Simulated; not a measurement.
# P2V2Sr, r2SCAN: a self-consistent calculation at fixed positions

Program: an electronic-structure code (development build), plane waves with its own PAW datasets. The cell is a known structure type with other elements put in, at an estimated volume. It was generated, and needn't be a real material.

## Input

Lengths are in Å, energies in eV and positions fractional. Keys for the starting density, mixing and convergence are left out.

```yaml
crystal:
  lattice:
    - [0.0, 3.943282, 0.0]
    - [3.943282, 0.0, 0.0]
    - [1.971641, 1.971641, -4.74085]
  atoms:
    - { symbol: P, position: [0.3748, 0.3748, 0.2504] }
    - { symbol: P, position: [0.6252, 0.6252, 0.7496] }
    - { symbol: V, position: [0.75, 0.25, 0.5] }
    - { symbol: V, position: [0.25, 0.75, 0.5] }
    - { symbol: Sr, position: [0.0, 0.0, 0.0] }
kpoints:
  mp_grid: { grid: [5, 5, 4], shift: [0.5, 0.5, 0.5] }
magnetization:
  spin_polarized: false
scf:
  occupations: { method: fermi_dirac }
  lower_state_search: "off"
hamiltonian:
  pseudopotentials: { kind: paw }
  xc: r2scan
basis:
  ecutwfc: 500
```

## Result

- Free energy: -10910.6576 eV per cell, -2182.1315 eV per atom (its zero depends on the PAW datasets)
- Energy extrapolated to zero smearing: -10910.6007 eV per cell
- Valence electrons: 46
- k-points at the start of the run: 30
- Spin: not polarised

Electrons near each atom are the smooth valence density's integral over a sphere (radii in Å: P 1.39, V 1.40, Sr 1.40). The spheres may overlap, only waves up to 11 Å⁻¹ are summed, and the values aren't ionic charges.

| Atom | Electrons |
|---|---|
| P 1 | 5.30 |
| P 2 | 5.30 |
| V 3 | 12.86 |
| V 4 | 12.86 |
| Sr 5 | 8.33 |

Long-wave Fourier components of the smooth valence density, as its integral over the cell times exp(-iG·r), in electrons:

| h k l | d, Å | Re | Im |
|---|---|---|---|
| 0 0 1 | 4.741 | -14.5 | 0.00 |
| 0 1 0 | 3.641 | 2.15 | 0.00 |
| 0 1 1 | 3.641 | 2.15 | 0.00 |
| 1 0 0 | 3.641 | 2.15 | 0.00 |
| 1 0 1 | 3.641 | 2.15 | 0.00 |
| 1 1 1 | 2.788 | -8.59 | 0.00 |
| 1 -1 0 | 2.788 | -8.59 | 0.00 |
| 0 1 2 | 2.466 | 5.12 | 0.00 |
| 0 1 -1 | 2.466 | 5.12 | 0.00 |
| 1 0 2 | 2.466 | 5.12 | 0.00 |
| 1 0 -1 | 2.466 | 5.12 | 0.00 |
| 1 1 0 | 2.403 | 17.2 | 0.00 |
| 1 1 2 | 2.403 | 17.2 | 0.00 |
| 1 -1 1 | 2.403 | 17.2 | 0.00 |

This state isn't known to be the ground state.
